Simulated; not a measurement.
# Pt4Pb4, PBE with spin-orbit coupling: a self-consistent calculation at fixed positions

Program: an electronic-structure code (development build), plane waves with its own PAW datasets. The cell is strained, with displaced atoms. It was generated, and needn't be a real material.

## Input

Lengths are in Å, energies in eV and positions fractional. Keys for the starting density, mixing and convergence are left out.

```yaml
crystal:
  lattice:
    - [4.284661, 0.102727, -5.551196]
    - [-1.981026, 3.591998, 0.05635]
    - [4.155787, 0.195383, 5.450808]
  atoms:
    - { symbol: Pt, position: [0.079733, 0.654157, 0.312446] }
    - { symbol: Pt, position: [0.566237, 0.687654, 0.775694] }
    - { symbol: Pt, position: [0.49297, 0.289309, 0.223089] }
    - { symbol: Pt, position: [0.960287, 0.333265, 0.712961] }
    - { symbol: Pb, position: [0.956481, 0.987764, 0.01342] }
    - { symbol: Pb, position: [0.503084, 0.981939, 0.490072] }
    - { symbol: Pb, position: [0.252051, 0.996258, 0.750965] }
    - { symbol: Pb, position: [0.734255, 0.954949, 0.229577] }
kpoints:
  mp_grid: { grid: [3, 5, 3], shift: [0.0, 0.0, 0.0] }
magnetization:
  noncollinear: true
  spin_orbit: true
scf:
  occupations: { method: gaussian, width: 0.0246 }
hamiltonian:
  pseudopotentials: { kind: paw_fr }
  xc: pbe
basis:
  ecutwfc: 420
```

## Result

- Free energy: -98004.0529 eV per cell, -12250.5066 eV per atom (its zero depends on the PAW datasets)
- Energy extrapolated to zero smearing: -98004.0524 eV per cell
- Valence electrons: 128
- k-points at the start of the run: 23
- Spin: spinor wavefunctions, with every site's spin moment under 0.01 μB

Electrons near each atom are the smooth valence density's integral over a sphere (radii in Å: Pt 1.40, Pb 1.40). The spheres may overlap, only waves up to 11 Å⁻¹ are summed, and the values aren't ionic charges.

| Atom | Electrons |
|---|---|
| Pt 1 | 17.00 |
| Pt 2 | 17.13 |
| Pt 3 | 17.16 |
| Pt 4 | 16.91 |
| Pb 5 | 12.48 |
| Pb 6 | 12.50 |
| Pb 7 | 12.22 |
| Pb 8 | 12.55 |

Long-wave Fourier components of the smooth valence density, as its integral over the cell times exp(-iG·r), in electrons:

| h k l | d, Å | Re | Im |
|---|---|---|---|
| 1 0 0 | 6.253 | -2.81 | 5.36 |
| 0 0 1 | 6.180 | -2.95 | -0.83 |
| 1 0 -1 | 5.499 | 3.13 | 2.95 |
| 1 -1 0 | 3.875 | -6.41 | 2.86 |
| 0 1 -1 | 3.806 | 5.21 | 0.49 |
| 1 0 1 | 3.767 | 10.2 | 9.13 |
| 0 1 0 | 3.659 | 13.7 | 3.30 |
| 1 -1 1 | 3.543 | 8.82 | 6.19 |
| 2 0 -1 | 3.313 | 2.70 | 6.51 |
| 1 0 -2 | 3.280 | -1.79 | -0.50 |
| 2 0 0 | 3.126 | 33.8 | -9.16 |
| 0 0 2 | 3.090 | -38.9 | 0.60 |
| 1 -1 -1 | 3.072 | 37.7 | -3.64 |
| 1 1 -1 | 3.021 | -40.7 | 4.08 |

This state isn't known to be the ground state.
